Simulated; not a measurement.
# AgCd2Au, HSE06: a self-consistent calculation at fixed positions

Program: an electronic-structure code (development build), plane waves with its own PAW datasets. The cell is strained, with displaced atoms. It was generated, and needn't be a real material.

## Input

Lengths are in Å, energies in eV and positions fractional. Keys for the starting density, mixing and convergence are left out.

```yaml
crystal:
  lattice:
    - [-0.01181, 3.360093, 3.406935]
    - [3.36238, 0.014601, 3.380524]
    - [3.392544, 3.363846, -0.015562]
  atoms:
    - { symbol: Ag, position: [0.999832, 0.994585, 0.96125] }
    - { symbol: Cd, position: [0.320299, 0.191849, 0.245101] }
    - { symbol: Cd, position: [0.701549, 0.7711, 0.738131] }
    - { symbol: Au, position: [0.503382, 0.474209, 0.509205] }
kpoints:
  mp_grid: { grid: [3, 3, 3], shift: [0, 0, 0] }
magnetization:
  spin_polarized: false
scf:
  occupations: { method: gaussian, width: 0.2299 }
hamiltonian:
  pseudopotentials: { kind: paw }
  xc: hse06
basis:
  ecutwfc: 420
```

## Result

The hybrid ran on the mesh above. Its free energy and density were then corrected to a 5×5×5 mesh, by adding the change that a PBE run showed between the two meshes.

- Free energy: -37262.6892 eV per cell, -9315.6723 eV per atom (its zero depends on the PAW datasets)
- Valence electrons: 78
- k-points at the start of the run: 14
- Spin: not polarised

Electrons near each atom are the smooth valence density's integral over a sphere (radii in Å: Ag 1.40, Cd 1.40, Au 1.40). The spheres may overlap, only waves up to 11 Å⁻¹ are summed, and the values aren't ionic charges.

| Atom | Electrons |
|---|---|
| Ag 1 | 18.08 |
| Cd 2 | 18.79 |
| Cd 3 | 18.78 |
| Au 4 | 17.86 |

Long-wave Fourier components of the smooth valence density, as its integral over the cell times exp(-iG·r), in electrons:

| h k l | d, Å | Re | Im |
|---|---|---|---|
| 0 0 1 | 3.921 | -0.51 | 4.36 |
| 1 0 0 | 3.916 | -10.7 | 1.10 |
| 1 1 1 | 3.898 | 4.58 | 3.34 |
| 0 1 0 | 3.875 | 8.38 | -0.89 |
| 1 1 0 | 3.401 | -2.22 | 0.93 |
| 0 1 1 | 3.383 | -1.79 | 0.35 |
| 1 0 1 | 3.355 | -0.58 | 2.72 |
| 1 0 -1 | 2.414 | 40.5 | -4.74 |
| 2 1 1 | 2.392 | 38.6 | 4.04 |
| 1 1 2 | 2.389 | 39.9 | 8.76 |
| 0 1 -1 | 2.385 | 40.5 | 1.21 |
| 1 2 1 | 2.384 | 40.4 | 10.2 |
| 1 -1 0 | 2.376 | 37.0 | -5.32 |
| 2 1 0 | 2.055 | 10.5 | -0.76 |

This state isn't known to be the ground state.
